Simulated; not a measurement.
# Au3Pr3In3, PBE: a self-consistent calculation at fixed positions

Program: an electronic-structure code (development build), plane waves with its own PAW datasets. The cell matches entry 1510195 of the Crystallography Open Database, at 1.016 times its volume per atom.

## Input

Lengths are in Å, energies in eV and positions fractional. Keys for the starting density, mixing and convergence are left out.

```yaml
crystal:
  lattice:
    - [7.740719, 0.0, 0.0]
    - [-3.87036, 6.703664, 0.0]
    - [0.0, 0.0, 4.217184]
  atoms:
    - { symbol: Au, position: [0.3333, 0.6667, 0.0] }
    - { symbol: Au, position: [0.6667, 0.3333, 0.0] }
    - { symbol: Au, position: [0.0, 0.0, 0.5] }
    - { symbol: Pr, position: [0.585, 0.0, 0.5] }
    - { symbol: Pr, position: [0.415, 0.415, 0.5] }
    - { symbol: Pr, position: [0.0, 0.585, 0.5] }
    - { symbol: In, position: [0.245, 0.0, 0.0] }
    - { symbol: In, position: [0.755, 0.755, 0.0] }
    - { symbol: In, position: [0.0, 0.245, 0.0] }
kpoints:
  mp_grid: { grid: [3, 3, 4], shift: [0.0, 0.0, 0.5] }
magnetization:
  spin_polarized: false
scf:
  occupations: { method: fermi_dirac }
  lower_state_search: "off"
hamiltonian:
  pseudopotentials: { kind: paw }
  xc: pbe
basis:
  ecutwfc: 420
```

## Result

- Free energy: -77049.8367 eV per cell, -8561.0930 eV per atom (its zero depends on the PAW datasets)
- Energy extrapolated to zero smearing: -77049.1013 eV per cell
- Valence electrons: 135
- k-points at the start of the run: 8
- Spin: not polarised

Electrons near each atom are the smooth valence density's integral over a sphere (radii in Å: Au 1.40, Pr 1.40, In 1.40). The spheres may overlap, only waves up to 11 Å⁻¹ are summed, and the values aren't ionic charges.

| Atom | Electrons |
|---|---|
| Au 1 | 17.91 |
| Au 2 | 17.91 |
| Au 3 | 17.96 |
| Pr 4 | 10.40 |
| Pr 5 | 10.40 |
| Pr 6 | 10.40 |
| In 7 | 11.53 |
| In 8 | 11.53 |
| In 9 | 11.53 |

Long-wave Fourier components of the smooth valence density, as its integral over the cell times exp(-iG·r), in electrons:

| h k l | d, Å | Re | Im |
|---|---|---|---|
| 1 0 0 | 6.704 | 4.46 | 0.00 |
| 0 1 0 | 6.704 | 4.46 | 0.00 |
| 1 -1 0 | 6.704 | 4.45 | 0.00 |
| 0 0 1 | 4.217 | 19.1 | 0.00 |
| 1 1 0 | 3.870 | 24.3 | -3.46 |
| 2 -1 0 | 3.870 | 24.3 | 3.46 |
| 1 -2 0 | 3.870 | 24.3 | -3.46 |
| 1 0 1 | 3.570 | -12.6 | 0.00 |
| 1 0 -1 | 3.570 | -12.6 | 0.00 |
| 0 1 1 | 3.570 | -12.6 | 0.00 |
| 0 1 -1 | 3.570 | -12.6 | 0.00 |
| 1 -1 1 | 3.570 | -12.6 | 0.00 |
| 1 -1 -1 | 3.570 | -12.6 | 0.00 |
| 2 0 0 | 3.352 | 4.31 | 0.00 |

This state isn't known to be the ground state.
